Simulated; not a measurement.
# Tl, a composed functional: a self-consistent calculation at fixed positions

Program: an electronic-structure code (development build), plane waves with its own PAW datasets. The cell is a known structure type with other elements put in, at an estimated volume. It was generated, and needn't be a real material.

## Input

Lengths are in Å, energies in eV and positions fractional. Keys for the starting density, mixing and convergence are left out.

```yaml
crystal:
  lattice:
    - [0.0, 2.441218, 2.441218]
    - [2.441218, 0.0, 2.441218]
    - [2.441218, 2.441218, 0.0]
  atoms:
    - { symbol: Tl, position: [0.0, 0.0, 0.0] }
kpoints:
  mp_grid: { grid: [6, 6, 6], shift: [0.0, 0.0, 0.0] }
magnetization:
  spin_polarized: false
scf:
  occupations: { method: fermi_dirac }
  lower_state_search: "off"
hamiltonian:
  pseudopotentials: { kind: paw }
  xc:
    exchange: { pbe: { weight: 1.0, kappa: 1.005, mu: 0.1307 } }
    correlation: { pbe: { weight: 1.0, beta: 0.0524 } }
basis:
  ecutwfc: 420
```

## Result

- Free energy: -11305.2036 eV per cell, -11305.2036 eV per atom (its zero depends on the PAW datasets)
- Energy extrapolated to zero smearing: -11305.1913 eV per cell
- Valence electrons: 13
- k-points at the start of the run: 16
- Spin: not polarised

Electrons near each atom are the smooth valence density's integral over a sphere (radii in Å: Tl 1.40). The spheres may overlap, only waves up to 11 Å⁻¹ are summed, and the values aren't ionic charges.

| Atom | Electrons |
|---|---|
| Tl 1 | 11.24 |

Long-wave Fourier components of the smooth valence density, as its integral over the cell times exp(-iG·r), in electrons:

| h k l | d, Å | Re | Im |
|---|---|---|---|
| 0 0 1 | 2.819 | 6.42 | 0.00 |
| 0 1 0 | 2.819 | 6.42 | 0.00 |
| 1 0 0 | 2.819 | 6.42 | 0.00 |
| 1 1 1 | 2.819 | 6.42 | 0.00 |
| 0 1 1 | 2.441 | 5.31 | 0.00 |
| 1 0 1 | 2.441 | 5.31 | 0.00 |
| 1 1 0 | 2.441 | 5.31 | 0.00 |
| 0 1 -1 | 1.726 | 2.78 | 0.00 |
| 1 0 -1 | 1.726 | 2.78 | 0.00 |
| 1 1 2 | 1.726 | 2.78 | 0.00 |
| 1 2 1 | 1.726 | 2.78 | 0.00 |
| 1 -1 0 | 1.726 | 2.78 | 0.00 |
| 2 1 1 | 1.726 | 2.78 | 0.00 |
| 0 1 2 | 1.472 | 1.80 | 0.00 |

This state isn't known to be the ground state.
